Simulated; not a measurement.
# Ti2O4, a composed functional: a self-consistent calculation at fixed positions

Program: an electronic-structure code (development build), plane waves with its own PAW datasets. The cell is strained, with displaced atoms. It was generated, and needn't be a real material.

## Input

Lengths are in Å, energies in eV and positions fractional. Keys for the starting density, mixing and convergence are left out.

```yaml
crystal:
  lattice:
    - [1.0e-05, 3.7513, -0.008614]
    - [3.783634, 1.0e-05, -0.004023]
    - [1.896877, 1.886481, -4.703665]
  atoms:
    - { symbol: Ti, position: [0.993265, 0.985686, 0.006912] }
    - { symbol: Ti, position: [0.749873, 0.236406, 0.489829] }
    - { symbol: O, position: [0.203278, 0.219843, 0.570943] }
    - { symbol: O, position: [0.918259, 0.453224, 0.101402] }
    - { symbol: O, position: [0.539518, 0.041432, 0.918151] }
    - { symbol: O, position: [0.822914, 0.809957, 0.427898] }
kpoints:
  mp_grid: { grid: [3, 3, 3], shift: [0, 0, 0] }
magnetization:
  spin_polarized: false
scf:
  occupations: { method: fermi_dirac }
hamiltonian:
  pseudopotentials: { kind: paw }
  xc:
    exchange: pbe
    correlation: pbe
    exx: [{ coeff: 0.21, omega: 0.544 }, { coeff: 0.115 }]
basis:
  ecutwfc: 420
```

## Result

The hybrid ran on the mesh above. Its free energy and density were then corrected to a 5×5×4 mesh, by adding the change that a PBE run showed between the two meshes.

- Free energy: -7276.1143 eV per cell, -1212.6857 eV per atom (its zero depends on the PAW datasets)
- Valence electrons: 48
- k-points at the start of the run: 14
- Spin: not polarised

Electrons near each atom are the smooth valence density's integral over a sphere (radii in Å: Ti 1.40, O 0.95). The spheres may overlap, only waves up to 11 Å⁻¹ are summed, and the values aren't ionic charges.

| Atom | Electrons |
|---|---|
| Ti 1 | 11.89 |
| Ti 2 | 12.51 |
| O 3 | 5.81 |
| O 4 | 5.86 |
| O 5 | 5.81 |
| O 6 | 5.84 |

Long-wave Fourier components of the smooth valence density, as its integral over the cell times exp(-iG·r), in electrons:

| h k l | d, Å | Re | Im |
|---|---|---|---|
| 0 0 1 | 4.697 | -0.73 | -1.58 |
| 0 1 1 | 3.512 | 8.43 | 10.9 |
| 0 1 0 | 3.507 | 11.3 | -10.1 |
| 1 0 1 | 3.489 | 9.18 | -9.79 |
| 1 0 0 | 3.478 | 10.9 | 11.5 |
| 1 -1 0 | 2.664 | 0.06 | -0.61 |
| 1 1 1 | 2.664 | -0.22 | -2.54 |
| 0 1 2 | 2.415 | 3.35 | 0.55 |
| 0 1 -1 | 2.410 | 0.99 | 1.42 |
| 1 0 2 | 2.409 | 1.26 | 0.47 |
| 1 0 -1 | 2.399 | -1.37 | 1.27 |
| 0 0 2 | 2.349 | 19.0 | -0.11 |
| 1 1 2 | 2.322 | -2.29 | 2.52 |
| 1 -1 1 | 2.319 | -2.08 | -1.11 |

This state isn't known to be the ground state.
